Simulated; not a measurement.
# V2Pt6, a composed functional: a self-consistent calculation at fixed positions

Program: an electronic-structure code (development build), plane waves with its own PAW datasets. The cell matches entry 1522417 of the Crystallography Open Database, at 1.004 times its volume per atom.

## Input

Lengths are in Å, energies in eV and positions fractional. Keys for the starting density, mixing and convergence are left out.

```yaml
crystal:
  lattice:
    - [7.75069443, 0.0, 0.0]
    - [0.0, 3.87534721, 0.0]
    - [0.0, 0.0, 3.87534721]
  atoms:
    - { symbol: V, position: [0.0, 0.0, 0.0] }
    - { symbol: V, position: [0.5, 0.0, 0.0] }
    - { symbol: Pt, position: [0.0, 0.5, 0.5] }
    - { symbol: Pt, position: [0.5, 0.5, 0.5] }
    - { symbol: Pt, position: [0.25, 0.0, 0.5] }
    - { symbol: Pt, position: [0.75, 0.0, 0.5] }
    - { symbol: Pt, position: [0.25, 0.5, 0.0] }
    - { symbol: Pt, position: [0.75, 0.5, 0.0] }
kpoints:
  mp_grid: { grid: [3, 5, 5], shift: [0.0, 0.0, 0.0] }
magnetization:
  spin_polarized: true
scf:
  occupations: { method: cold, width: 0.0384 }
hamiltonian:
  pseudopotentials: { kind: paw }
  xc:
    exchange: { pbe: { weight: 1.0, kappa: 0.877, mu: 0.2662 } }
    correlation: lda
basis:
  ecutwfc: 420
```

## Result

- Free energy: -82040.3086 eV per cell, -10255.0386 eV per atom (its zero depends on the PAW datasets)
- Energy extrapolated to zero smearing: -82040.3083 eV per cell
- Valence electrons: 134
- k-points at the start of the run: 12
- Spin: collinear
- Total spin moment of the cell: about 2.5 μB

Electrons near each atom are the smooth valence density's integral over a sphere (radii in Å: V 1.40, Pt 1.40). The spheres may overlap, only waves up to 11 Å⁻¹ are summed, and the values aren't ionic charges. The spin moments are the program's own, from other spheres that don't overlap.

| Atom | Electrons | Spin moment, μB |
|---|---|---|
| V 1 | 12.28 | 1.45 |
| V 2 | 12.28 | 1.45 |
| Pt 3 | 17.25 | -0.10 |
| Pt 4 | 17.25 | -0.10 |
| Pt 5 | 17.25 | -0.08 |
| Pt 6 | 17.25 | -0.08 |
| Pt 7 | 17.25 | -0.08 |
| Pt 8 | 17.25 | -0.08 |

Long-wave Fourier components of the smooth valence density, as its integral over the cell times exp(-iG·r), in electrons:

| h k l | d, Å | Re | Im |
|---|---|---|---|
| 2 0 0 | 3.875 | -6.82 | 0.00 |
| 0 0 1 | 3.875 | -6.82 | 0.00 |
| 0 1 0 | 3.875 | -6.82 | 0.00 |
| 2 0 1 | 2.740 | -4.34 | 0.00 |
| 2 0 -1 | 2.740 | -4.34 | 0.00 |
| 2 1 0 | 2.740 | -4.34 | 0.00 |
| 2 -1 0 | 2.740 | -4.34 | 0.00 |
| 0 1 1 | 2.740 | -4.35 | 0.00 |
| 0 1 -1 | 2.740 | -4.35 | 0.00 |
| 2 1 1 | 2.237 | 58.9 | 0.00 |
| 2 1 -1 | 2.237 | 58.9 | 0.00 |
| 2 -1 1 | 2.237 | 58.9 | 0.00 |
| 2 -1 -1 | 2.237 | 58.9 | 0.00 |
| 4 0 0 | 1.938 | 47.3 | 0.00 |

This state isn't known to be the ground state.
